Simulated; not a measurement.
# IrO6Ba2Sr, LDA: a self-consistent calculation at fixed positions

Program: an electronic-structure code (development build), plane waves with its own PAW datasets. The cell matches entry 4030607 of the Crystallography Open Database, at 0.990 times its volume per atom.

## Input

Lengths are in Å, energies in eV and positions fractional. Keys for the starting density, mixing and convergence are left out.

```yaml
crystal:
  lattice:
    - [6.004801, 0.0, 0.0]
    - [2.958728, 5.225283, 0.0]
    - [2.958728, 1.724788, 4.932409]
  atoms:
    - { symbol: Ir, position: [0.5, 0.5, 0.5] }
    - { symbol: O, position: [0.7222, 0.7222, 0.2747] }
    - { symbol: O, position: [0.2747, 0.7222, 0.7222] }
    - { symbol: O, position: [0.7222, 0.2747, 0.7222] }
    - { symbol: O, position: [0.2778, 0.2778, 0.7253] }
    - { symbol: O, position: [0.2778, 0.7253, 0.2778] }
    - { symbol: O, position: [0.7253, 0.2778, 0.2778] }
    - { symbol: Ba, position: [0.2505, 0.2505, 0.2505] }
    - { symbol: Ba, position: [0.7495, 0.7495, 0.7495] }
    - { symbol: Sr, position: [0.0, 0.0, 0.0] }
kpoints:
  mp_grid: { grid: [4, 4, 4], shift: [0.0, 0.0, 0.0] }
magnetization:
  spin_polarized: false
scf:
  occupations: { method: fermi_dirac, width: 0.0807 }
  lower_state_search: "off"
hamiltonian:
  pseudopotentials: { kind: paw }
  xc: lda
basis:
  ecutwfc: 420
```

## Result

- Free energy: -30004.8911 eV per cell, -3000.4891 eV per atom (its zero depends on the PAW datasets)
- Energy extrapolated to zero smearing: -30004.8028 eV per cell
- Valence electrons: 83
- k-points at the start of the run: 13
- Spin: not polarised

Electrons near each atom are the smooth valence density's integral over a sphere (radii in Å: Ir 1.40, O 0.95, Ba 1.40, Sr 1.40). The spheres may overlap, only waves up to 11 Å⁻¹ are summed, and the values aren't ionic charges.

| Atom | Electrons |
|---|---|
| Ir 1 | 17.26 |
| O 2 | 5.67 |
| O 3 | 5.67 |
| O 4 | 5.67 |
| O 5 | 5.67 |
| O 6 | 5.67 |
| O 7 | 5.67 |
| Ba 8 | 7.32 |
| Ba 9 | 7.32 |
| Sr 10 | 8.34 |

Long-wave Fourier components of the smooth valence density, as its integral over the cell times exp(-iG·r), in electrons:

| h k l | d, Å | Re | Im |
|---|---|---|---|
| 0 0 1 | 4.932 | -11.7 | 0.00 |
| 0 1 0 | 4.932 | -11.7 | 0.00 |
| 1 0 0 | 4.932 | -11.7 | 0.00 |
| 1 1 1 | 4.885 | -12.4 | 0.00 |
| 0 1 1 | 4.261 | 19.1 | 0.00 |
| 1 1 0 | 4.261 | 19.1 | 0.00 |
| 1 0 1 | 4.261 | 19.1 | 0.00 |
| 0 1 -1 | 3.024 | 13.3 | 0.00 |
| 1 -1 0 | 3.024 | 13.3 | 0.00 |
| 1 0 -1 | 3.024 | 13.3 | 0.00 |
| 1 1 2 | 3.002 | 13.3 | 0.00 |
| 1 2 1 | 3.002 | 13.3 | 0.00 |
| 2 1 1 | 3.002 | 13.3 | 0.00 |
| 1 1 -1 | 2.578 | -3.01 | 0.00 |

This state isn't known to be the ground state.
